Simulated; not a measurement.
# Li2BiAgCl6, r2SCAN with spin-orbit coupling: a self-consistent calculation at fixed positions

Program: an electronic-structure code (development build), plane waves with its own PAW datasets. The cell is a known structure type with other elements put in, then strained and with its atoms displaced. It was generated, and needn't be a real material.

## Input

Lengths are in Å, energies in eV and positions fractional. Keys for the starting density, mixing and convergence are left out.

```yaml
crystal:
  lattice:
    - [0.067852, 4.956096, 4.957565]
    - [4.918671, 0.049637, 4.975779]
    - [4.900157, 4.955796, 0.068151]
  atoms:
    - { symbol: Li, position: [0.24431, 0.262167, 0.252635] }
    - { symbol: Li, position: [0.752989, 0.750727, 0.755422] }
    - { symbol: Bi, position: [0.010361, 0.992145, 0.001261] }
    - { symbol: Ag, position: [0.516337, 0.47787, 0.495135] }
    - { symbol: Cl, position: [0.756199, 0.234095, 0.257335] }
    - { symbol: Cl, position: [0.249582, 0.756315, 0.252458] }
    - { symbol: Cl, position: [0.238769, 0.756591, 0.753931] }
    - { symbol: Cl, position: [0.760414, 0.247832, 0.744817] }
    - { symbol: Cl, position: [0.249305, 0.251974, 0.751092] }
    - { symbol: Cl, position: [0.754032, 0.750536, 0.246976] }
kpoints:
  mp_grid: { grid: [3, 3, 3], shift: [0.0, 0.5, 0.0] }
magnetization:
  noncollinear: true
  spin_orbit: true
scf:
  occupations: { method: gaussian, width: 0.073 }
hamiltonian:
  pseudopotentials: { kind: paw_fr }
  xc: r2scan
total_charge: 2
basis:
  ecutwfc: 500
```

## Result

- Free energy: -26900.5459 eV per cell, -2690.0546 eV per atom (its zero depends on the PAW datasets)
- Energy extrapolated to zero smearing: -26900.5400 eV per cell
- Valence electrons: 80
- k-points at the start of the run: 14
- Spin: spinor wavefunctions, with every site's spin moment under 0.01 μB

Electrons near each atom are the smooth valence density's integral over a sphere (radii in Å: Li 1.40, Bi 1.40, Ag 1.40, Cl 1.28). The spheres may overlap, only waves up to 11 Å⁻¹ are summed, and the values aren't ionic charges.

| Atom | Electrons |
|---|---|
| Li 1 | 2.03 |
| Li 2 | 2.03 |
| Bi 3 | 12.88 |
| Ag 4 | 18.03 |
| Cl 5 | 6.28 |
| Cl 6 | 6.23 |
| Cl 7 | 6.24 |
| Cl 8 | 6.23 |
| Cl 9 | 6.24 |
| Cl 10 | 6.22 |

Long-wave Fourier components of the smooth valence density, as its integral over the cell times exp(-iG·r), in electrons:

| h k l | d, Å | Re | Im |
|---|---|---|---|
| 1 1 1 | 5.744 | -4.76 | -1.36 |
| 0 1 0 | 5.668 | -3.58 | -1.70 |
| 0 0 1 | 5.639 | -4.85 | -0.59 |
| 1 0 0 | 5.639 | -3.25 | 0.95 |
| 1 1 0 | 4.932 | 33.6 | 0.75 |
| 1 0 1 | 4.931 | 33.6 | -1.91 |
| 0 1 1 | 4.875 | 33.3 | 3.43 |
| 2 1 1 | 3.505 | 17.8 | -0.50 |
| 1 2 1 | 3.498 | 17.6 | 2.15 |
| 1 1 2 | 3.484 | 17.7 | 1.16 |
| 0 1 -1 | 3.470 | 17.7 | 2.79 |
| 1 -1 0 | 3.450 | 17.4 | -3.90 |
| 1 0 -1 | 3.437 | 17.6 | -2.83 |
| 2 2 1 | 2.996 | -4.71 | -1.60 |

This state isn't known to be the ground state.
